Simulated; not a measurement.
# Sn4Cu4Au2, a composed functional: a self-consistent calculation at fixed positions

Program: an electronic-structure code (development build), plane waves with its own PAW datasets. The cell is a known structure type with other elements put in, then strained and with its atoms displaced. It was generated, and needn't be a real material.

## Input

Lengths are in Å, energies in eV and positions fractional. Keys for the starting density, mixing and convergence are left out.

```yaml
crystal:
  lattice:
    - [4.403712, -0.089331, 0.089681]
    - [-0.089331, 4.338309, 0.050591]
    - [0.211125, 0.119099, 10.09808]
  atoms:
    - { symbol: Sn, position: [0.987742, 0.508032, 0.880689] }
    - { symbol: Sn, position: [0.517058, 0.988818, 0.114064] }
    - { symbol: Cu, position: [0.995667, 0.493686, 0.628626] }
    - { symbol: Cu, position: [0.510937, 0.023221, 0.366152] }
    - { symbol: Au, position: [0.987545, 0.485822, 0.236491] }
    - { symbol: Au, position: [0.503522, 0.995608, 0.755478] }
    - { symbol: Sn, position: [0.998892, 0.006702, 0.49595] }
    - { symbol: Sn, position: [0.51652, 0.501224, 0.498756] }
    - { symbol: Cu, position: [0.989562, 0.008543, 0.001675] }
    - { symbol: Cu, position: [0.508108, 0.490796, 0.996199] }
kpoints:
  mp_grid: { grid: [4, 4, 2], shift: [0.5, 0.0, 0.5] }
magnetization:
  spin_polarized: false
scf:
  occupations: { method: fermi_dirac, width: 0.04 }
  lower_state_search: "off"
hamiltonian:
  pseudopotentials: { kind: paw }
  xc: { exchange: rpw86, correlation: pbe }
basis:
  ecutwfc: 420
```

## Result

- Free energy: -77361.7080 eV per cell, -7736.1708 eV per atom (its zero depends on the PAW datasets)
- Energy extrapolated to zero smearing: -77361.7005 eV per cell
- Valence electrons: 170
- k-points at the start of the run: 16
- Spin: not polarised

Electrons near each atom are the smooth valence density's integral over a sphere (radii in Å: Sn 1.40, Cu 1.40, Au 1.40). The spheres may overlap, only waves up to 11 Å⁻¹ are summed, and the values aren't ionic charges.

| Atom | Electrons |
|---|---|
| Sn 1 | 12.47 |
| Sn 2 | 12.49 |
| Cu 3 | 18.73 |
| Cu 4 | 18.73 |
| Au 5 | 17.68 |
| Au 6 | 17.67 |
| Sn 7 | 12.43 |
| Sn 8 | 12.44 |
| Cu 9 | 18.79 |
| Cu 10 | 18.78 |

Long-wave Fourier components of the smooth valence density, as its integral over the cell times exp(-iG·r), in electrons:

| h k l | d, Å | Re | Im |
|---|---|---|---|
| 0 0 1 | 10.089 | 7.25 | -0.22 |
| 0 0 2 | 5.045 | 24.7 | -0.40 |
| 1 0 0 | 4.398 | 0.06 | 8.13 |
| 0 1 0 | 4.335 | -0.12 | -4.92 |
| 1 0 1 | 4.095 | 1.55 | 8.97 |
| 0 1 1 | 4.019 | -2.83 | -7.78 |
| 1 0 -1 | 3.971 | -1.44 | -6.52 |
| 0 1 -1 | 3.947 | 2.83 | 10.5 |
| 1 0 2 | 3.386 | 0.40 | -15.0 |
| 0 0 3 | 3.363 | 21.6 | 0.03 |
| 0 1 2 | 3.329 | 0.99 | 14.0 |
| 0 1 -2 | 3.248 | -2.18 | -15.7 |
| 1 0 -2 | 3.248 | 0.89 | 18.1 |
| 1 -1 0 | 3.154 | -24.4 | -0.04 |

This state isn't known to be the ground state.
